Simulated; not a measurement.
# In4Ga2Bi2, a composed functional: a self-consistent calculation at fixed positions

Program: an electronic-structure code (development build), plane waves with its own PAW datasets. The cell is a known structure type with other elements put in, at an estimated volume. It was generated, and needn't be a real material.

## Input

Lengths are in Å, energies in eV and positions fractional. Keys for the starting density, mixing and convergence are left out.

```yaml
crystal:
  lattice:
    - [4.427611, 4.418238, 0.0]
    - [4.427611, -4.418238, 0.0]
    - [4.262613, 0.0, -5.37423]
  atoms:
    - { symbol: In, position: [0.998, 0.68, 0.773] }
    - { symbol: In, position: [0.68, 0.998, 0.273] }
    - { symbol: Ga, position: [0.6173, 0.3747, 0.989] }
    - { symbol: Ga, position: [0.3747, 0.6173, 0.489] }
    - { symbol: In, position: [0.511, 0.275, 0.713] }
    - { symbol: In, position: [0.275, 0.511, 0.213] }
    - { symbol: Bi, position: [0.0947, 0.9053, 0.0] }
    - { symbol: Bi, position: [0.9053, 0.0947, 0.5] }
kpoints:
  mp_grid: { grid: [2, 2, 2], shift: [0, 0, 0] }
magnetization:
  spin_polarized: false
scf:
  occupations: { method: methfessel_paxton, width: 0.0468 }
hamiltonian:
  pseudopotentials: { kind: paw }
  xc: { exchange: pbe, correlation: pbe, exx: { coeff: 0.075 } }
basis:
  ecutwfc: 420
```

## Result

The hybrid ran on the mesh above. Its free energy and density were then corrected to a 4×4×4 mesh, by adding the change that a PBE run showed between the two meshes.

- Free energy: -54750.7285 eV per cell, -6843.8411 eV per atom (its zero depends on the PAW datasets)
- Valence electrons: 108
- k-points at the start of the run: 6
- Spin: not polarised

Electrons near each atom are the smooth valence density's integral over a sphere (radii in Å: In 1.40, Ga 1.40, Bi 1.40). The spheres may overlap, only waves up to 11 Å⁻¹ are summed, and the values aren't ionic charges.

| Atom | Electrons |
|---|---|
| In 1 | 11.75 |
| In 2 | 11.75 |
| Ga 3 | 12.33 |
| Ga 4 | 12.33 |
| In 5 | 11.68 |
| In 6 | 11.68 |
| Bi 7 | 13.07 |
| Bi 8 | 13.07 |

Long-wave Fourier components of the smooth valence density, as its integral over the cell times exp(-iG·r), in electrons:

| h k l | d, Å | Re | Im |
|---|---|---|---|
| 0 1 0 | 5.457 | -2.83 | -0.42 |
| 1 0 0 | 5.457 | -2.83 | -0.42 |
| 0 1 1 | 5.355 | -1.22 | -4.62 |
| 1 0 1 | 5.355 | 1.22 | 4.62 |
| 1 -1 0 | 4.418 | 2.65 | 0.00 |
| 1 1 0 | 3.469 | 34.2 | 32.7 |
| 1 -1 1 | 3.413 | 32.6 | -34.4 |
| 1 -1 -1 | 3.413 | -32.6 | -34.4 |
| 1 1 2 | 3.366 | 43.3 | -28.9 |
| 0 1 -1 | 3.138 | -4.80 | 3.99 |
| 1 0 -1 | 3.138 | 4.80 | -3.99 |
| 0 2 1 | 3.127 | 2.20 | 4.62 |
| 2 0 1 | 3.127 | -2.20 | -4.62 |
| 0 1 2 | 3.080 | -1.19 | 2.65 |

This state isn't known to be the ground state.
